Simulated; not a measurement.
# K2SnInSb2, PBE: a self-consistent calculation at fixed positions

Program: an electronic-structure code (development build), plane waves with its own PAW datasets. The cell is a crystal's, with a point defect. It was generated, and needn't be a real material.

## Input

Lengths are in Å, energies in eV and positions fractional. Keys for the starting density, mixing and convergence are left out.

```yaml
crystal:
  lattice:
    - [2.185183, 3.769517, -0.02457]
    - [-2.19353, 3.774336, -0.027911]
    - [0.010093, -0.091532, 13.185738]
  atoms:
    - { symbol: K, position: [0.330084, 0.355898, 0.704033] }
    - { symbol: K, position: [0.667197, 0.661258, 0.20061] }
    - { symbol: Sn, position: [0.996954, 0.990324, 0.999426] }
    - { symbol: In, position: [0.001782, 0.00898, 0.505853] }
    - { symbol: Sb, position: [0.345992, 0.320217, 0.397493] }
    - { symbol: Sb, position: [0.687523, 0.655631, 0.899317] }
kpoints:
  mp_grid: { grid: [5, 5, 2], shift: [0.5, 0.5, 0.0] }
magnetization:
  spin_polarized: false
scf:
  occupations: { method: fermi_dirac }
  lower_state_search: "off"
hamiltonian:
  pseudopotentials: { kind: paw }
  xc: pbe
basis:
  ecutwfc: 420
```

## Result

- Free energy: -27668.0293 eV per cell, -4611.3382 eV per atom (its zero depends on the PAW datasets)
- Energy extrapolated to zero smearing: -27667.9797 eV per cell
- Valence electrons: 75
- k-points at the start of the run: 26
- Spin: not polarised

Electrons near each atom are the smooth valence density's integral over a sphere (radii in Å: K 1.40, Sn 1.40, In 1.40, Sb 1.40). The spheres may overlap, only waves up to 11 Å⁻¹ are summed, and the values aren't ionic charges.

| Atom | Electrons |
|---|---|
| K 1 | 7.83 |
| K 2 | 7.83 |
| Sn 3 | 12.26 |
| In 4 | 11.45 |
| Sb 5 | 13.11 |
| Sb 6 | 13.18 |

Long-wave Fourier components of the smooth valence density, as its integral over the cell times exp(-iG·r), in electrons:

| h k l | d, Å | Re | Im |
|---|---|---|---|
| 0 0 1 | 13.185 | 1.20 | 0.41 |
| 0 0 2 | 6.592 | 18.7 | 15.9 |
| 0 0 3 | 4.395 | 0.91 | 0.94 |
| 0 1 0 | 3.791 | 1.45 | -0.29 |
| 1 0 0 | 3.783 | 2.87 | 1.12 |
| 1 1 0 | 3.772 | 2.40 | 0.65 |
| 0 1 -1 | 3.651 | 1.13 | 19.2 |
| 1 0 -1 | 3.642 | 3.06 | 16.2 |
| 1 1 -1 | 3.640 | -0.30 | -16.3 |
| 0 1 1 | 3.635 | -1.81 | 17.3 |
| 1 0 1 | 3.631 | 1.16 | 19.3 |
| 1 1 1 | 3.613 | 0.41 | -15.2 |
| 0 1 -2 | 3.298 | 18.3 | 6.05 |
| 0 0 4 | 3.296 | 4.81 | 19.4 |

This state isn't known to be the ground state.
